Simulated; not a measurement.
# Pt4Na2, PBE: a self-consistent calculation at fixed positions

Program: an electronic-structure code (development build), plane waves with its own PAW datasets. The cell is strained, with displaced atoms. It was generated, and needn't be a real material.

## Input

Lengths are in Å, energies in eV and positions fractional. Keys for the starting density, mixing and convergence are left out.

```yaml
crystal:
  lattice:
    - [-0.069057, 3.839906, 3.814084]
    - [3.961692, 0.025002, 3.720025]
    - [3.878911, 3.663066, 0.107783]
  atoms:
    - { symbol: Pt, position: [0.527826, 0.476231, 0.51539] }
    - { symbol: Pt, position: [0.988601, 0.482799, 0.506319] }
    - { symbol: Pt, position: [0.500302, 0.500763, 0.010259] }
    - { symbol: Pt, position: [0.520686, 0.99914, 0.503686] }
    - { symbol: Na, position: [0.12895, 0.117443, 0.15434] }
    - { symbol: Na, position: [0.888614, 0.859718, 0.879173] }
kpoints:
  mp_grid: { grid: [4, 4, 4], shift: [0.5, 0.0, 0.5] }
magnetization:
  spin_polarized: false
scf:
  occupations: { method: fermi_dirac }
  lower_state_search: "off"
hamiltonian:
  pseudopotentials: { kind: paw }
  xc: pbe
basis:
  ecutwfc: 420
```

## Result

- Free energy: -53066.7500 eV per cell, -8844.4583 eV per atom (its zero depends on the PAW datasets)
- Energy extrapolated to zero smearing: -53066.7091 eV per cell
- Valence electrons: 90
- k-points at the start of the run: 32
- Spin: not polarised

Electrons near each atom are the smooth valence density's integral over a sphere (radii in Å: Pt 1.40, Na 1.40). The spheres may overlap, only waves up to 11 Å⁻¹ are summed, and the values aren't ionic charges.

| Atom | Electrons |
|---|---|
| Pt 1 | 17.06 |
| Pt 2 | 17.01 |
| Pt 3 | 17.09 |
| Pt 4 | 17.05 |
| Na 5 | 8.36 |
| Na 6 | 8.38 |

Long-wave Fourier components of the smooth valence density, as its integral over the cell times exp(-iG·r), in electrons:

| h k l | d, Å | Re | Im |
|---|---|---|---|
| 1 0 0 | 4.518 | -17.0 | 4.76 |
| 1 1 1 | 4.414 | 16.5 | 1.63 |
| 0 1 0 | 4.362 | -17.3 | -2.70 |
| 0 0 1 | 4.241 | -17.8 | 0.28 |
| 0 1 1 | 3.952 | -1.51 | 2.82 |
| 1 0 1 | 3.733 | -1.28 | -4.86 |
| 1 1 0 | 3.709 | 0.37 | -1.11 |
| 1 -1 0 | 2.769 | 12.1 | -3.08 |
| 1 2 1 | 2.712 | -12.3 | -2.59 |
| 2 1 1 | 2.705 | -12.6 | 4.38 |
| 1 0 -1 | 2.698 | 12.5 | -2.87 |
| 1 1 2 | 2.662 | -12.2 | -0.33 |
| 0 1 -1 | 2.562 | 11.6 | 4.93 |
| 1 -1 -1 | 2.393 | 24.3 | 1.42 |

This state isn't known to be the ground state.
